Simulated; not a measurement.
# W2Mg2, a composed functional: a self-consistent calculation at fixed positions

Program: an electronic-structure code (development build), plane waves with its own PAW datasets. The cell matches entry 9015083 of the Crystallography Open Database, at 0.994 times its volume per atom.

## Input

Lengths are in Å, energies in eV and positions fractional. Keys for the starting density, mixing and convergence are left out.

```yaml
crystal:
  lattice:
    - [4.6702211, 0.0, 0.0]
    - [0.0, 5.64817338, 0.0]
    - [0.02828078, 0.0, 4.90963978]
  atoms:
    - { symbol: W, position: [0.0, 0.182, 0.25], spin: 1.0 }
    - { symbol: W, position: [0.0, 0.818, 0.75], spin: -1.0 }
    - { symbol: Mg, position: [0.5, 0.68, 0.25] }
    - { symbol: Mg, position: [0.5, 0.32, 0.75] }
kpoints:
  mp_grid: { grid: [4, 3, 4], shift: [0, 0, 0] }
magnetization:
  spin_polarized: true
scf:
  occupations: { method: gaussian, width: 0.1181 }
hamiltonian:
  pseudopotentials: { kind: paw }
  xc:
    exchange: pbe
    correlation: pbe
    exx: { coeff: 0.244, omega: 0.167 }
basis:
  ecutwfc: 420
```

## Result

- Free energy: -24610.1904 eV per cell, -6152.5476 eV per atom (its zero depends on the PAW datasets)
- Energy extrapolated to zero smearing: -24610.1797 eV per cell
- Valence electrons: 48
- k-points at the start of the run: 20
- Spin: collinear
- Total spin moment of the cell: about 0.0 μB

Electrons near each atom are the smooth valence density's integral over a sphere (radii in Å: W 1.40, Mg 1.40). The spheres may overlap, only waves up to 11 Å⁻¹ are summed, and the values aren't ionic charges. The spin moments are the program's own, from other spheres that don't overlap.

| Atom | Electrons | Spin moment, μB |
|---|---|---|
| W 1 | 11.86 | 3.17 |
| W 2 | 11.86 | -3.17 |
| Mg 3 | 8.65 | -0.02 |
| Mg 4 | 8.65 | 0.02 |

Long-wave Fourier components of the smooth valence density, as its integral over the cell times exp(-iG·r), in electrons:

| h k l | d, Å | Re | Im |
|---|---|---|---|
| 0 1 0 | 5.648 | 2.10 | 0.00 |
| 1 0 0 | 4.670 | 4.35 | 0.00 |
| 0 1 1 | 3.705 | -2.29 | 0.00 |
| 0 1 -1 | 3.705 | 2.29 | 0.00 |
| 1 1 0 | 3.599 | 13.8 | 0.00 |
| 1 -1 0 | 3.599 | 13.8 | 0.00 |
| 1 1 1 | 2.909 | -25.2 | 0.00 |
| 1 -1 1 | 2.909 | 25.2 | 0.00 |
| 1 1 -1 | 2.897 | 25.1 | 0.00 |
| 1 -1 -1 | 2.897 | -25.1 | 0.00 |
| 0 2 0 | 2.824 | -17.4 | 0.00 |
| 0 0 2 | 2.455 | -24.0 | 0.00 |
| 0 2 1 | 2.448 | -18.3 | 0.00 |
| 0 2 -1 | 2.448 | 18.3 | 0.00 |

This state isn't known to be the ground state.
